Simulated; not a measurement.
# Pt3Zn, r2SCAN: a self-consistent calculation at fixed positions

Program: an electronic-structure code (development build), plane waves with its own PAW datasets. The cell is disordered. It was generated, and needn't be a real material.

## Input

Lengths are in Å, energies in eV and positions fractional. Keys for the starting density, mixing and convergence are left out.

```yaml
crystal:
  lattice:
    - [4.484626, -0.625342, -0.509838]
    - [-0.800365, 3.698492, -0.128961]
    - [-0.291457, -0.038459, 3.775277]
  atoms:
    - { symbol: Pt, position: [0.758158, 0.657301, 0.239261] }
    - { symbol: Pt, position: [0.231673, 0.112658, 0.992332] }
    - { symbol: Pt, position: [0.701566, 0.168649, 0.695574] }
    - { symbol: Zn, position: [0.262858, 0.563741, 0.491563] }
kpoints:
  mp_grid: { grid: [4, 5, 5], shift: [0.0, 0.0, 0.5] }
magnetization:
  spin_polarized: false
scf:
  occupations: { method: fermi_dirac }
  lower_state_search: "off"
hamiltonian:
  pseudopotentials: { kind: paw }
  xc: r2scan
basis:
  ecutwfc: 500
```

## Result

- Free energy: -40936.1731 eV per cell, -10234.0433 eV per atom (its zero depends on the PAW datasets)
- Energy extrapolated to zero smearing: -40936.1337 eV per cell
- Valence electrons: 66
- k-points at the start of the run: 51
- Spin: not polarised

Electrons near each atom are the smooth valence density's integral over a sphere (radii in Å: Pt 1.40, Zn 1.40). The spheres may overlap, only waves up to 11 Å⁻¹ are summed, and the values aren't ionic charges.

| Atom | Electrons |
|---|---|
| Pt 1 | 17.28 |
| Pt 2 | 17.25 |
| Pt 3 | 17.26 |
| Zn 4 | 11.75 |

Long-wave Fourier components of the smooth valence density, as its integral over the cell times exp(-iG·r), in electrons:

| h k l | d, Å | Re | Im |
|---|---|---|---|
| 1 0 0 | 4.195 | -2.62 | 3.43 |
| 0 0 1 | 3.703 | 0.02 | -0.61 |
| 0 1 0 | 3.546 | 0.23 | -4.97 |
| 1 -1 0 | 3.345 | 3.89 | -4.22 |
| 1 0 -1 | 3.115 | 1.99 | -1.78 |
| 0 1 -1 | 2.696 | -3.89 | -16.7 |
| 1 -1 -1 | 2.578 | 19.3 | 0.94 |
| 1 0 1 | 2.528 | 3.52 | -6.67 |
| 0 1 1 | 2.444 | 26.4 | 3.91 |
| 1 -1 1 | 2.397 | 5.75 | -27.7 |
| 1 1 0 | 2.335 | -2.76 | 1.38 |
| 2 -1 0 | 2.168 | 7.64 | -5.98 |
| 1 1 -1 | 2.158 | -1.24 | -24.5 |
| 2 0 0 | 2.097 | -25.9 | -3.79 |

This state isn't known to be the ground state.
